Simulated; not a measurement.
# Br6Cr2Cs2Cl, a composed functional: a self-consistent calculation at fixed positions

Program: an electronic-structure code (development build), plane waves with its own PAW datasets. The cell is a crystal's, with a point defect. It was generated, and needn't be a real material.

## Input

Lengths are in Å, energies in eV and positions fractional. Keys for the starting density, mixing and convergence are left out.

```yaml
crystal:
  lattice:
    - [3.828947, 6.747149, -0.0409]
    - [-4.022646, 6.858981, 0.032396]
    - [-0.062845, -0.00421, 6.55948]
  atoms:
    - { symbol: Br, position: [0.176663, 0.665386, 0.285743] }
    - { symbol: Br, position: [0.319062, 0.853834, 0.760379] }
    - { symbol: Br, position: [0.150342, 0.16994, 0.289645] }
    - { symbol: Br, position: [0.830104, 0.328221, 0.781106] }
    - { symbol: Br, position: [0.674158, 0.146608, 0.263635] }
    - { symbol: Br, position: [0.854893, 0.838078, 0.787307] }
    - { symbol: Cr, position: [0.013403, 0.011599, 0.001663] }
    - { symbol: Cr, position: [0.989652, 0.013105, 0.479294] }
    - { symbol: Cs, position: [0.315079, 0.337949, 0.75316] }
    - { symbol: Cs, position: [0.657103, 0.684755, 0.258911] }
    - { symbol: Cl, position: [0.590355, 0.623455, 0.706728] }
kpoints:
  mp_grid: { grid: [3, 3, 3], shift: [0.5, 0.0, 0.5] }
magnetization:
  spin_polarized: false
scf:
  occupations: { method: fermi_dirac }
  lower_state_search: "off"
hamiltonian:
  pseudopotentials: { kind: paw }
  xc:
    exchange: { pbe: { weight: 1.0, kappa: 0.6, mu: 0.277 } }
    correlation: { pbe: { weight: 1.0, beta: 0.0374 } }
basis:
  ecutwfc: 420
```

## Result

- Free energy: -36259.1793 eV per cell, -3296.2890 eV per atom (its zero depends on the PAW datasets)
- Energy extrapolated to zero smearing: -36258.8926 eV per cell
- Valence electrons: 95
- k-points at the start of the run: 14
- Spin: not polarised

Electrons near each atom are the smooth valence density's integral over a sphere (radii in Å: Br 1.40, Cr 1.40, Cs 1.40, Cl 1.28). The spheres may overlap, only waves up to 11 Å⁻¹ are summed, and the values aren't ionic charges.

| Atom | Electrons |
|---|---|
| Br 1 | 6.04 |
| Br 2 | 6.45 |
| Br 3 | 6.10 |
| Br 4 | 6.27 |
| Br 5 | 6.07 |
| Br 6 | 6.06 |
| Cr 7 | 12.93 |
| Cr 8 | 12.96 |
| Cs 9 | 6.66 |
| Cs 10 | 6.68 |
| Cl 11 | 6.65 |

Long-wave Fourier components of the smooth valence density, as its integral over the cell times exp(-iG·r), in electrons:

| h k l | d, Å | Re | Im |
|---|---|---|---|
| 0 1 0 | 6.883 | 22.0 | 2.49 |
| 1 1 0 | 6.801 | 26.0 | -7.81 |
| 1 0 0 | 6.715 | 21.0 | 2.14 |
| 0 0 1 | 6.559 | -2.16 | 3.95 |
| 0 1 1 | 4.786 | -0.29 | -5.97 |
| 1 0 -1 | 4.733 | 1.92 | 4.69 |
| 1 1 -1 | 4.725 | -4.05 | 0.07 |
| 1 1 1 | 4.717 | 3.49 | -0.31 |
| 0 1 -1 | 4.711 | 2.88 | 5.06 |
| 1 0 1 | 4.653 | 0.98 | -4.19 |
| 1 2 0 | 3.975 | 24.2 | 0.40 |
| 1 -1 0 | 3.924 | 26.8 | 4.11 |
| 2 1 0 | 3.878 | 23.4 | 3.05 |
| 0 2 0 | 3.442 | 6.71 | -6.80 |

This state isn't known to be the ground state.
